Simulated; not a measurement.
# Ca3AlF6, r2SCAN: a self-consistent calculation at fixed positions

Program: an electronic-structure code (development build), plane waves with its own PAW datasets. The cell is a slab in vacuum. It was generated, and needn't be a real material.

## Input

Lengths are in Å, energies in eV and positions fractional. Keys for the starting density, mixing and convergence are left out.

```yaml
crystal:
  lattice:
    - [5.575358, 0.0, 0.0]
    - [-2.710668, 5.029169, 0.0]
    - [0.0, 0.0, 20.6345287]
  atoms:
    - { symbol: Ca, position: [0.044801, 0.960881, 0.4119309] }
    - { symbol: Ca, position: [0.386044, 0.626874, 0.4701828] }
    - { symbol: Ca, position: [0.083916, 0.971581, 0.5880691] }
    - { symbol: Al, position: [0.737783, 0.301454, 0.52992736] }
    - { symbol: F, position: [0.875148, 0.148506, 0.47547291] }
    - { symbol: F, position: [0.612281, 0.44666, 0.57942132] }
    - { symbol: F, position: [0.451111, 0.156263, 0.47924302] }
    - { symbol: F, position: [0.032652, 0.44424, 0.58276959] }
    - { symbol: F, position: [0.61983, 0.03118, 0.57964505] }
    - { symbol: F, position: [0.872818, 0.588796, 0.47685287] }
kpoints:
  mp_grid: { grid: [4, 4, 1], shift: [0.5, 0.0, 0.0] }
magnetization:
  spin_polarized: false
scf:
  occupations: { method: fermi_dirac }
  lower_state_search: "off"
hamiltonian:
  pseudopotentials: { kind: paw }
  xc: r2scan
efield:
  axis: 3
  dipole_correction: true
basis:
  ecutwfc: 500
```

## Result

- Free energy: -10875.0606 eV per cell, -1087.5061 eV per atom (its zero depends on the PAW datasets)
- Energy extrapolated to zero smearing: -10874.9810 eV per cell
- Valence electrons: 75
- k-points at the start of the run: 8
- Spin: not polarised

Electrons near each atom are the smooth valence density's integral over a sphere (radii in Å: Ca 1.40, Al 1.40, F 0.96). The spheres may overlap, only waves up to 11 Å⁻¹ are summed, and the values aren't ionic charges.

| Atom | Electrons |
|---|---|
| Ca 1 | 8.42 |
| Ca 2 | 8.27 |
| Ca 3 | 8.23 |
| Al 4 | 5.83 |
| F 5 | 6.81 |
| F 6 | 6.82 |
| F 7 | 6.81 |
| F 8 | 6.77 |
| F 9 | 6.81 |
| F 10 | 6.80 |

Long-wave Fourier components of the smooth valence density, as its integral over the cell times exp(-iG·r), in electrons:

| h k l | d, Å | Re | Im |
|---|---|---|---|
| 0 0 1 | 20.634 | -68.0 | 5.84 |
| 0 0 2 | 10.317 | 49.8 | -9.13 |
| 0 0 3 | 6.878 | -26.6 | 8.20 |
| 0 0 4 | 5.159 | 5.10 | -2.75 |
| 0 1 0 | 5.029 | 4.90 | -5.53 |
| 1 0 0 | 4.908 | 7.24 | 5.17 |
| 0 1 1 | 4.886 | -0.27 | 3.16 |
| 0 1 -1 | 4.886 | -6.93 | 7.44 |
| 1 -1 0 | 4.845 | -0.68 | -6.33 |
| 1 0 1 | 4.775 | -8.33 | -6.37 |
| 1 0 -1 | 4.775 | -2.94 | -3.90 |
| 1 -1 1 | 4.716 | 2.14 | 1.46 |
| 1 -1 -1 | 4.716 | 0.65 | 9.27 |
| 0 1 2 | 4.521 | -5.35 | -0.96 |

This state isn't known to be the ground state.
